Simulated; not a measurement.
# Bi2Cu3Eu5, r2SCAN: a self-consistent calculation at fixed positions

Program: an electronic-structure code (development build), plane waves with its own PAW datasets. The system is an isolated atom, molecule or cluster in a periodic box.

## Input

Lengths are in Å, energies in eV and positions fractional. Keys for the starting density, mixing and convergence are left out.

```yaml
crystal:
  lattice:
    - [12.768735, 0.0, 0.0]
    - [0.0, 12.378407, 0.0]
    - [0.0, 0.0, 12.966301]
  atoms:
    - { symbol: Bi, position: [0.560187115, 0.487726758, 0.500598942] }
    - { symbol: Cu, position: [0.703556616, 0.546768036, 0.646926648] }
    - { symbol: Cu, position: [0.496254139, 0.283038351, 0.492257858] }
    - { symbol: Cu, position: [0.480075032, 0.637603975, 0.378465792] }
    - { symbol: Eu, position: [0.534130744, 0.365528508, 0.729794658] }
    - { symbol: Eu, position: [0.502747926, 0.716961649, 0.618455447] }
    - { symbol: Eu, position: [0.53325469, 0.409037739, 0.270205342] }
    - { symbol: Eu, position: [0.725613855, 0.680135701, 0.420073819] }
    - { symbol: Eu, position: [0.307097708, 0.449036522, 0.462009818] }
    - { symbol: Bi, position: [0.274386145, 0.330709182, 0.676323483] }
kpoints:
  mp_grid: { grid: [1, 1, 1], shift: [0.0, 0.0, 0.0] }
magnetization:
  spin_polarized: false
scf:
  occupations: { method: fermi_dirac, width: 0.0457 }
hamiltonian:
  pseudopotentials: { kind: paw }
  xc: r2scan
basis:
  ecutwfc: 500
```

## Result

- Free energy: -88567.2271 eV per cell, -8856.7227 eV per atom (its zero depends on the PAW datasets)
- Energy extrapolated to zero smearing: -88567.0836 eV per cell
- Valence electrons: 172
- k-points at the start of the run: 1
- Spin: not polarised

Electrons near each atom are the smooth valence density's integral over a sphere (radii in Å: Bi 1.40, Cu 1.40, Eu 1.40). The spheres may overlap, only waves up to 11 Å⁻¹ are summed, and the values aren't ionic charges.

| Atom | Electrons |
|---|---|
| Bi 1 | 13.05 |
| Cu 2 | 18.18 |
| Cu 3 | 18.18 |
| Cu 4 | 18.27 |
| Eu 5 | 14.68 |
| Eu 6 | 14.69 |
| Eu 7 | 14.69 |
| Eu 8 | 14.68 |
| Eu 9 | 14.69 |
| Bi 10 | 12.81 |

Long-wave Fourier components of the smooth valence density, as its integral over the cell times exp(-iG·r), in electrons:

| h k l | d, Å | Re | Im |
|---|---|---|---|
| 0 0 1 | 12.966 | -111 | 13.6 |
| 1 0 0 | 12.769 | -114 | 13.9 |
| 0 1 0 | 12.378 | -105 | -7.96 |
| 1 0 1 | 9.098 | 72.2 | -8.21 |
| 1 0 -1 | 9.098 | 71.6 | -7.81 |
| 0 1 1 | 8.954 | 79.5 | -9.55 |
| 0 1 -1 | 8.954 | 51.3 | 0.03 |
| 1 1 0 | 8.888 | 36.7 | -2.36 |
| 1 -1 0 | 8.888 | 97.3 | -20.7 |
| 1 1 1 | 7.331 | -11.1 | -9.34 |
| 1 1 -1 | 7.331 | -21.6 | 17.6 |
| 1 -1 1 | 7.331 | -50.7 | 6.89 |
| 1 -1 -1 | 7.331 | -72.7 | 1.92 |
| 0 0 2 | 6.483 | 12.6 | -3.88 |

This state isn't known to be the ground state.
